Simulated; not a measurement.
# Ir6Hf2B8, PBE: a self-consistent calculation at fixed positions

Program: an electronic-structure code (development build), plane waves with its own PAW datasets. The cell is strained, with displaced atoms. It was generated, and needn't be a real material.

## Input

Lengths are in Å, energies in eV and positions fractional. Keys for the starting density, mixing and convergence are left out.

```yaml
crystal:
  lattice:
    - [7.409351, -0.000666, -0.002355]
    - [-3.705252, 6.417555, 0.00247]
    - [-0.001088, 0.000689, 3.422767]
  atoms:
    - { symbol: Ir, position: [0.052123, 0.31828, 0.282042] }
    - { symbol: Ir, position: [0.739031, 0.070794, 0.750841] }
    - { symbol: Ir, position: [0.668173, 0.74484, 0.273804] }
    - { symbol: Ir, position: [0.927304, 0.677896, 0.742733] }
    - { symbol: Ir, position: [0.269861, 0.945865, 0.266085] }
    - { symbol: Ir, position: [0.327889, 0.267915, 0.762349] }
    - { symbol: Hf, position: [0.324194, 0.651713, 0.75982] }
    - { symbol: Hf, position: [0.660221, 0.323096, 0.20459] }
    - { symbol: B, position: [0.010833, 0.020063, 0.013213] }
    - { symbol: B, position: [0.981742, 0.993747, 0.522894] }
    - { symbol: B, position: [0.416538, 0.456295, 0.251535] }
    - { symbol: B, position: [0.930476, 0.388076, 0.769443] }
    - { symbol: B, position: [0.551462, 0.978165, 0.265878] }
    - { symbol: B, position: [0.618477, 0.570566, 0.732707] }
    - { symbol: B, position: [0.057256, 0.61447, 0.278848] }
    - { symbol: B, position: [0.425972, 0.038053, 0.76401] }
kpoints:
  mp_grid: { grid: [3, 3, 5], shift: [0.0, 0.0, 0.5] }
magnetization:
  spin_polarized: false
scf:
  occupations: { method: fermi_dirac }
  lower_state_search: "off"
hamiltonian:
  pseudopotentials: { kind: paw }
  xc: pbe
basis:
  ecutwfc: 420
```

## Result

- Free energy: -104307.0670 eV per cell, -6519.1917 eV per atom (its zero depends on the PAW datasets)
- Energy extrapolated to zero smearing: -104306.9988 eV per cell
- Valence electrons: 178
- k-points at the start of the run: 23
- Spin: not polarised

Electrons near each atom are the smooth valence density's integral over a sphere (radii in Å: Ir 1.40, Hf 1.40, B 1.15). The spheres may overlap, only waves up to 11 Å⁻¹ are summed, and the values aren't ionic charges.

| Atom | Electrons |
|---|---|
| Ir 1 | 16.62 |
| Ir 2 | 16.78 |
| Ir 3 | 16.75 |
| Ir 4 | 16.67 |
| Ir 5 | 16.86 |
| Ir 6 | 16.65 |
| Hf 7 | 24.30 |
| Hf 8 | 24.48 |
| B 9 | 3.28 |
| B 10 | 3.35 |
| B 11 | 3.50 |
| B 12 | 3.51 |
| B 13 | 3.63 |
| B 14 | 3.65 |
| B 15 | 3.36 |
| B 16 | 3.67 |

Long-wave Fourier components of the smooth valence density, as its integral over the cell times exp(-iG·r), in electrons:

| h k l | d, Å | Re | Im |
|---|---|---|---|
| 1 -1 0 | 6.417 | -10.7 | 1.19 |
| 0 1 0 | 6.417 | -9.92 | -3.48 |
| 1 0 0 | 6.416 | -11.8 | 0.99 |
| 1 -2 0 | 3.705 | 7.48 | -5.99 |
| 2 -1 0 | 3.705 | 8.37 | 1.22 |
| 1 1 0 | 3.705 | 8.86 | 3.10 |
| 0 0 1 | 3.423 | 1.55 | 1.19 |
| 2 -2 0 | 3.209 | -28.2 | 0.60 |
| 0 2 0 | 3.209 | -27.9 | -3.92 |
| 2 0 0 | 3.208 | -27.6 | 1.43 |
| 1 -1 -1 | 3.021 | 14.8 | -6.74 |
| 0 1 1 | 3.021 | -20.9 | -9.46 |
| 1 0 -1 | 3.020 | -22.9 | 0.49 |
| 0 1 -1 | 3.019 | 15.8 | -1.43 |

This state isn't known to be the ground state.
